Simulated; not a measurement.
# TlS2, PBE: a self-consistent calculation at fixed positions

Program: an electronic-structure code (development build), plane waves with its own PAW datasets. The cell is a crystal's, with a point defect. It was generated, and needn't be a real material.

## Input

Lengths are in Å, energies in eV and positions fractional. Keys for the starting density, mixing and convergence are left out.

```yaml
crystal:
  lattice:
    - [1.835329, 3.087301, -0.015235]
    - [-1.94726, 3.151924, -0.020349]
    - [0.009554, -0.038383, 6.827552]
  atoms:
    - { symbol: Tl, position: [0.991435, 0.995161, 0.494365] }
    - { symbol: S, position: [0.345343, 0.336946, 0.255296] }
    - { symbol: S, position: [0.671589, 0.689827, 0.756002] }
kpoints:
  mp_grid: { grid: [6, 6, 3], shift: [0.5, 0.0, 0.5] }
magnetization:
  spin_polarized: false
scf:
  occupations: { method: fermi_dirac, width: 0.0143 }
  lower_state_search: "off"
hamiltonian:
  pseudopotentials: { kind: paw }
  xc: pbe
basis:
  ecutwfc: 420
```

## Result

- Free energy: -13247.0655 eV per cell, -4415.6885 eV per atom (its zero depends on the PAW datasets)
- Energy extrapolated to zero smearing: -13247.0640 eV per cell
- Valence electrons: 25
- k-points at the start of the run: 54
- Spin: not polarised

Electrons near each atom are the smooth valence density's integral over a sphere (radii in Å: Tl 1.40, S 1.32). The spheres may overlap, only waves up to 11 Å⁻¹ are summed, and the values aren't ionic charges.

| Atom | Electrons |
|---|---|
| Tl 1 | 11.24 |
| S 2 | 5.10 |
| S 3 | 5.02 |

Long-wave Fourier components of the smooth valence density, as its integral over the cell times exp(-iG·r), in electrons:

| h k l | d, Å | Re | Im |
|---|---|---|---|
| 0 0 1 | 6.827 | -11.1 | -0.40 |
| 0 0 2 | 3.414 | 1.60 | 0.99 |
| 0 1 0 | 3.284 | 4.89 | 0.43 |
| 1 0 0 | 3.184 | 4.32 | 0.54 |
| 1 1 0 | 3.118 | 4.20 | 1.02 |
| 0 1 -1 | 2.969 | -2.27 | -0.20 |
| 0 1 1 | 2.950 | -11.1 | 0.09 |
| 1 0 -1 | 2.890 | -2.44 | -0.20 |
| 1 0 1 | 2.882 | -10.6 | -0.21 |
| 1 1 -1 | 2.848 | -10.4 | 0.08 |
| 1 1 1 | 2.824 | -2.52 | -1.44 |
| 0 1 -2 | 2.376 | 6.35 | -0.21 |
| 0 1 2 | 2.357 | 6.41 | 0.33 |
| 1 0 -2 | 2.333 | 6.38 | -0.05 |

This state isn't known to be the ground state.
